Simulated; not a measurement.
# Se2CeRb, revPBE: a self-consistent calculation at fixed positions

Program: an electronic-structure code (development build), plane waves with its own PAW datasets. The cell is disordered. It was generated, and needn't be a real material.

## Input

Lengths are in Å, energies in eV and positions fractional. Keys for the starting density, mixing and convergence are left out.

```yaml
crystal:
  lattice:
    - [5.388171, 0.913384, -0.344386]
    - [-0.102643, 4.958684, 0.559427]
    - [0.331556, -0.109588, 5.403635]
  atoms:
    - { symbol: Se, position: [0.094286, 0.591101, 0.322413] }
    - { symbol: Se, position: [0.848843, 0.657015, 0.76746] }
    - { symbol: Ce, position: [0.761993, 0.157748, 0.157451] }
    - { symbol: Rb, position: [0.3002, 0.026259, 0.668461] }
kpoints:
  mp_grid: { grid: [4, 4, 4], shift: [0.0, 0.5, 0.0] }
magnetization:
  spin_polarized: false
scf:
  occupations: { method: fermi_dirac }
  lower_state_search: "off"
hamiltonian:
  pseudopotentials: { kind: paw }
  xc: revpbe
basis:
  ecutwfc: 420
```

## Result

- Free energy: -20803.8007 eV per cell, -5200.9502 eV per atom (its zero depends on the PAW datasets)
- Energy extrapolated to zero smearing: -20803.5942 eV per cell
- Valence electrons: 53
- k-points at the start of the run: 32
- Spin: not polarised

Electrons near each atom are the smooth valence density's integral over a sphere (radii in Å: Se 1.40, Ce 1.40, Rb 1.40). The spheres may overlap, only waves up to 11 Å⁻¹ are summed, and the values aren't ionic charges.

| Atom | Electrons |
|---|---|
| Se 1 | 14.94 |
| Se 2 | 14.92 |
| Ce 3 | 9.25 |
| Rb 4 | 7.51 |

Long-wave Fourier components of the smooth valence density, as its integral over the cell times exp(-iG·r), in electrons:

| h k l | d, Å | Re | Im |
|---|---|---|---|
| 1 0 0 | 5.422 | 18.5 | 5.61 |
| 0 0 1 | 5.392 | -3.25 | 0.18 |
| 0 1 0 | 4.922 | -8.62 | 11.4 |
| 1 1 0 | 3.927 | -14.5 | 10.3 |
| 1 0 -1 | 3.860 | 4.02 | 14.4 |
| 0 1 1 | 3.814 | -4.83 | 0.05 |
| 1 0 1 | 3.788 | -9.29 | 6.18 |
| 0 1 -1 | 3.479 | 10.4 | -8.04 |
| 1 -1 0 | 3.415 | -12.6 | -12.0 |
| 1 1 1 | 3.269 | 19.1 | -14.3 |
| 1 1 -1 | 3.087 | -10.1 | 11.1 |
| 1 -1 -1 | 2.989 | -12.7 | -13.8 |
| 1 -1 1 | 2.791 | 18.5 | 17.2 |
| 2 0 0 | 2.711 | -6.40 | 2.90 |

This state isn't known to be the ground state.
